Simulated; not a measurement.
# MnO2H2, PBE: a self-consistent calculation at fixed positions

Program: an electronic-structure code (development build), plane waves with its own PAW datasets. The cell matches entry 1548809 of the Crystallography Open Database, at 0.967 times its volume per atom.

## Input

Lengths are in Å, energies in eV and positions fractional. Keys for the starting density, mixing and convergence are left out.

```yaml
crystal:
  lattice:
    - [3.21326701, 0.0, 0.0]
    - [-1.60663351, 2.78276833, 0.0]
    - [0.0, 0.0, 4.42936499]
  atoms:
    - { symbol: Mn, position: [0.0, 0.0, 0.0] }
    - { symbol: O, position: [0.3333, 0.6667, 0.226] }
    - { symbol: O, position: [0.6667, 0.3333, 0.774] }
    - { symbol: H, position: [0.3333, 0.6667, 0.446] }
    - { symbol: H, position: [0.6667, 0.3333, 0.554] }
kpoints:
  mp_grid: { grid: [6, 6, 4], shift: [0.0, 0.0, 0.5] }
magnetization:
  spin_polarized: false
scf:
  occupations: { method: fermi_dirac }
  lower_state_search: "off"
hamiltonian:
  pseudopotentials: { kind: paw }
  xc: pbe
basis:
  ecutwfc: 420
```

## Result

- Free energy: -5064.1532 eV per cell, -1012.8306 eV per atom (its zero depends on the PAW datasets)
- Energy extrapolated to zero smearing: -5064.0525 eV per cell
- Valence electrons: 29
- k-points at the start of the run: 42
- Spin: not polarised

Electrons near each atom are the smooth valence density's integral over a sphere (radii in Å: Mn 1.40, O 0.95, H 0.66). The spheres may overlap, only waves up to 11 Å⁻¹ are summed, and the values aren't ionic charges.

| Atom | Electrons |
|---|---|
| Mn 1 | 14.62 |
| O 2 | 5.84 |
| O 3 | 5.84 |
| H 4 | 1.04 |
| H 5 | 1.04 |

Long-wave Fourier components of the smooth valence density, as its integral over the cell times exp(-iG·r), in electrons:

| h k l | d, Å | Re | Im |
|---|---|---|---|
| 0 0 1 | 4.429 | 12.7 | 0.00 |
| 1 -1 0 | 2.783 | 5.25 | 0.00 |
| 0 1 0 | 2.783 | 5.26 | 0.00 |
| 1 0 0 | 2.783 | 5.26 | 0.00 |
| 1 -1 1 | 2.356 | 15.1 | 0.00 |
| 1 -1 -1 | 2.356 | 2.09 | 0.00 |
| 0 1 1 | 2.356 | 15.1 | 0.00 |
| 0 1 -1 | 2.356 | 2.09 | 0.00 |
| 1 0 1 | 2.356 | 2.09 | 0.00 |
| 1 0 -1 | 2.356 | 15.1 | 0.00 |
| 0 0 2 | 2.215 | 2.17 | 0.00 |
| 1 -1 2 | 1.733 | 9.34 | 0.00 |
| 1 -1 -2 | 1.733 | 7.66 | 0.00 |
| 0 1 2 | 1.733 | 9.34 | 0.00 |

This state isn't known to be the ground state.
